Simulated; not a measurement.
# Os4Se8, PBE: a self-consistent calculation at fixed positions

Program: an electronic-structure code (development build), plane waves with its own PAW datasets. The cell is a slab in vacuum. It was generated, and needn't be a real material.

## Input

Lengths are in Å, energies in eV and positions fractional. Keys for the starting density, mixing and convergence are left out.

```yaml
crystal:
  lattice:
    - [5.719988, 0.0, 0.0]
    - [-0.197133, 5.714706, 0.0]
    - [0.0, 0.0, 22.69535594]
  atoms:
    - { symbol: Os, position: [0.982482, 0.01755, 0.45789135] }
    - { symbol: Os, position: [0.481861, 0.998901, 0.57537936] }
    - { symbol: Os, position: [0.50196, 0.525803, 0.43698657] }
    - { symbol: Os, position: [0.938527, 0.505526, 0.56348874] }
    - { symbol: Se, position: [0.332503, 0.378458, 0.53537665] }
    - { symbol: Se, position: [0.087168, 0.572022, 0.39884502] }
    - { symbol: Se, position: [0.832969, 0.115824, 0.60115498] }
    - { symbol: Se, position: [0.656599, 0.869455, 0.48522807] }
    - { symbol: Se, position: [0.587815, 0.635251, 0.59189638] }
    - { symbol: Se, position: [0.891132, 0.362411, 0.46529267] }
    - { symbol: Se, position: [0.161047, 0.884909, 0.54208278] }
    - { symbol: Se, position: [0.387639, 0.126383, 0.40870504] }
kpoints:
  mp_grid: { grid: [3, 3, 1], shift: [0.0, 0.0, 0.0] }
magnetization:
  spin_polarized: false
scf:
  occupations: { method: fermi_dirac }
hamiltonian:
  pseudopotentials: { kind: paw }
  xc: pbe
basis:
  ecutwfc: 420
efield:
  axis: 3
  dipole_correction: true
```

## Result

- Free energy: -89279.4852 eV per cell, -7439.9571 eV per atom (its zero depends on the PAW datasets)
- Energy extrapolated to zero smearing: -89279.3787 eV per cell
- Valence electrons: 192
- k-points at the start of the run: 5
- Spin: not polarised

Electrons near each atom are the smooth valence density's integral over a sphere (radii in Å: Os 1.40, Se 1.40). The spheres may overlap, only waves up to 11 Å⁻¹ are summed, and the values aren't ionic charges.

| Atom | Electrons |
|---|---|
| Os 1 | 15.69 |
| Os 2 | 15.86 |
| Os 3 | 14.94 |
| Os 4 | 15.21 |
| Se 5 | 15.29 |
| Se 6 | 15.15 |
| Se 7 | 15.49 |
| Se 8 | 15.83 |
| Se 9 | 15.69 |
| Se 10 | 16.11 |
| Se 11 | 15.98 |
| Se 12 | 15.04 |

Long-wave Fourier components of the smooth valence density, as the integral over the cell of the density times exp(-iG·r), in electrons:

| h k l | d, Å | Re | Im |
|---|---|---|---|
| 0 0 1 | 22.695 | -173 | 5.91 |
| 0 0 2 | 11.348 | 122 | -9.87 |
| 0 0 3 | 7.565 | -56.8 | 10.7 |
| 1 0 0 | 5.717 | -1.09 | 4.78 |
| 0 1 0 | 5.715 | -0.55 | -2.37 |
| 0 0 4 | 5.674 | -2.28 | -8.22 |
| 1 0 1 | 5.543 | -12.2 | -8.63 |
| 1 0 -1 | 5.543 | 13.0 | 0.22 |
| 0 1 1 | 5.542 | -3.39 | 9.24 |
| 0 1 -1 | 5.542 | 3.44 | -5.54 |
| 1 0 2 | 5.105 | 19.4 | 10.1 |
| 1 0 -2 | 5.105 | -16.1 | -4.41 |
| 0 1 2 | 5.104 | 7.98 | -11.8 |
| 0 1 -2 | 5.104 | -5.17 | 10.8 |

This state isn't known to be the ground state.
